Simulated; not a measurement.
# S4Nb2Na2, a composed functional: a self-consistent calculation at fixed positions

Program: an electronic-structure code (development build), plane waves with its own PAW datasets. The cell is a slab in vacuum. It was generated, and needn't be a real material.

## Input

Lengths are in Å, energies in eV and positions fractional. Keys for the starting density, mixing and convergence are left out.

```yaml
crystal:
  lattice:
    - [3.346676, 0.0, 0.0]
    - [-0.383022, 13.989948, 0.0]
    - [0.0, 0.0, 14.551672]
  atoms:
    - { symbol: S, position: [0.421772, 0.140212, 0.038378] }
    - { symbol: S, position: [0.915351, 0.642842, 0.102277] }
    - { symbol: S, position: [0.44336, 0.361207, 0.036743] }
    - { symbol: S, position: [0.887353, 0.856235, 0.109873] }
    - { symbol: Nb, position: [0.386782, 0.251467, 0.175944], spin: 1.0 }
    - { symbol: Nb, position: [0.411482, 0.747977, 0.178278], spin: 1.0 }
    - { symbol: Na, position: [0.419792, 0.00441, 0.172621] }
    - { symbol: Na, position: [0.39012, 0.500089, 0.169321] }
kpoints:
  mp_grid: { grid: [5, 2, 1], shift: [0.0, 0.5, 0.0] }
magnetization:
  spin_polarized: true
scf:
  occupations: { method: fermi_dirac }
hamiltonian:
  pseudopotentials: { kind: paw }
  xc: { exchange: r2scan, correlation: pbesol }
basis:
  ecutwfc: 500
```

## Result

- Free energy: -15756.1353 eV per cell, -1969.5169 eV per atom (its zero depends on the PAW datasets)
- Energy extrapolated to zero smearing: -15756.0974 eV per cell
- Valence electrons: 68
- k-points at the start of the run: 5
- Spin: collinear
- Total spin moment of the cell: about 2.5 μB

Electrons near each atom are the smooth valence density's integral over a sphere (radii in Å: S 1.32, Nb 1.40, Na 1.40). The spheres may overlap, only waves up to 11 Å⁻¹ are summed, and the values aren't ionic charges. The spin moments are the program's own, from other spheres that don't overlap.

| Atom | Electrons | Spin moment, μB |
|---|---|---|
| S 1 | 5.08 | -0.06 |
| S 2 | 5.40 | -0.06 |
| S 3 | 5.08 | -0.07 |
| S 4 | 5.42 | -0.05 |
| Nb 5 | 10.93 | 0.41 |
| Nb 6 | 11.23 | 1.01 |
| Na 7 | 8.26 | 0.00 |
| Na 8 | 8.27 | 0.00 |

Long-wave Fourier components of the smooth valence density, as its integral over the cell times exp(-iG·r), in electrons:

| h k l | d, Å | Re | Im |
|---|---|---|---|
| 0 0 1 | 14.552 | 40.2 | -47.6 |
| 0 1 0 | 13.990 | -0.35 | -0.10 |
| 0 1 1 | 10.085 | 2.87 | -1.78 |
| 0 1 -1 | 10.085 | -3.76 | -1.81 |
| 0 0 2 | 7.276 | -10.7 | -47.1 |
| 0 2 0 | 6.995 | -10.4 | -0.54 |
| 0 1 2 | 6.455 | 3.28 | -4.95 |
| 0 1 -2 | 6.455 | -4.28 | -5.51 |
| 0 2 1 | 6.304 | -5.73 | 6.91 |
| 0 2 -1 | 6.304 | -5.04 | -7.66 |
| 0 2 2 | 5.043 | 1.46 | 5.31 |
| 0 2 -2 | 5.043 | 2.28 | -5.45 |
| 0 0 3 | 4.851 | -31.7 | -9.14 |
| 0 3 0 | 4.663 | 0.51 | -1.08 |

A later search on this cell and these settings reached a state 1.4 meV per atom lower, so the state above isn't the ground state.
